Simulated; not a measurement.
# C4B4Tb2, r2SCAN: a self-consistent calculation at fixed positions

Program: an electronic-structure code (development build), plane waves with its own PAW datasets. The cell is a slab in vacuum. It was generated, and needn't be a real material.

## Input

Lengths are in Å, energies in eV and positions fractional. Keys for the starting density, mixing and convergence are left out.

```yaml
crystal:
  lattice:
    - [7.455911, 0.0, 0.0]
    - [-0.003157, 3.536332, 0.0]
    - [0.0, 0.0, 15.014838]
  atoms:
    - { symbol: C, position: [0.72843, 0.492817, 0.032684] }
    - { symbol: C, position: [0.5627, 0.504011, 0.200532] }
    - { symbol: C, position: [0.408498, 0.501793, 0.034274] }
    - { symbol: C, position: [0.068249, 0.502888, 0.115849] }
    - { symbol: B, position: [0.935506, 0.475922, 0.033873] }
    - { symbol: B, position: [0.574953, 0.500242, 0.103207] }
    - { symbol: B, position: [0.209673, 0.491853, 0.0361] }
    - { symbol: B, position: [0.067087, 0.49504, 0.213569] }
    - { symbol: Tb, position: [0.323749, 0.999979, 0.162558] }
    - { symbol: Tb, position: [0.816707, 0.992781, 0.157661] }
kpoints:
  mp_grid: { grid: [3, 5, 1], shift: [0.5, 0.0, 0.0] }
magnetization:
  spin_polarized: false
scf:
  occupations: { method: fermi_dirac }
  lower_state_search: standard
hamiltonian:
  pseudopotentials: { kind: paw }
  xc: r2scan
basis:
  ecutwfc: 500
```

## Result

- Free energy: -21528.2610 eV per cell, -2152.8261 eV per atom (its zero depends on the PAW datasets)
- Energy extrapolated to zero smearing: -21528.1785 eV per cell
- Valence electrons: 66
- k-points at the start of the run: 8
- Spin: not polarised

Electrons near each atom are the smooth valence density's integral over a sphere (radii in Å: C 1.06, B 1.15, Tb 1.40). The spheres may overlap, only waves up to 11 Å⁻¹ are summed, and the values aren't ionic charges.

| Atom | Electrons |
|---|---|
| C 1 | 3.86 |
| C 2 | 3.83 |
| C 3 | 3.88 |
| C 4 | 4.36 |
| B 5 | 3.22 |
| B 6 | 3.96 |
| B 7 | 3.33 |
| B 8 | 2.99 |
| Tb 9 | 16.84 |
| Tb 10 | 16.85 |

Long-wave Fourier components of the smooth valence density, as its integral over the cell times exp(-iG·r), in electrons:

| h k l | d, Å | Re | Im |
|---|---|---|---|
| 0 0 1 | 15.015 | 40.1 | -45.0 |
| 0 0 2 | 7.507 | -7.47 | -45.6 |
| 1 0 0 | 7.456 | -1.34 | 0.53 |
| 1 0 1 | 6.678 | -0.67 | 1.70 |
| 1 0 -1 | 6.678 | -0.70 | -0.17 |
| 1 0 2 | 5.290 | 1.06 | 1.33 |
| 1 0 -2 | 5.290 | -0.10 | 0.31 |
| 0 0 3 | 5.005 | -28.5 | -11.4 |
| 1 0 3 | 4.155 | 1.19 | -0.88 |
| 1 0 -3 | 4.155 | -0.70 | 1.19 |
| 0 0 4 | 3.754 | -13.5 | 16.3 |
| 2 0 0 | 3.728 | -12.7 | 15.8 |
| 2 0 1 | 3.618 | 4.08 | 19.0 |
| 2 0 -1 | 3.618 | -19.9 | 0.18 |

This state isn't known to be the ground state.
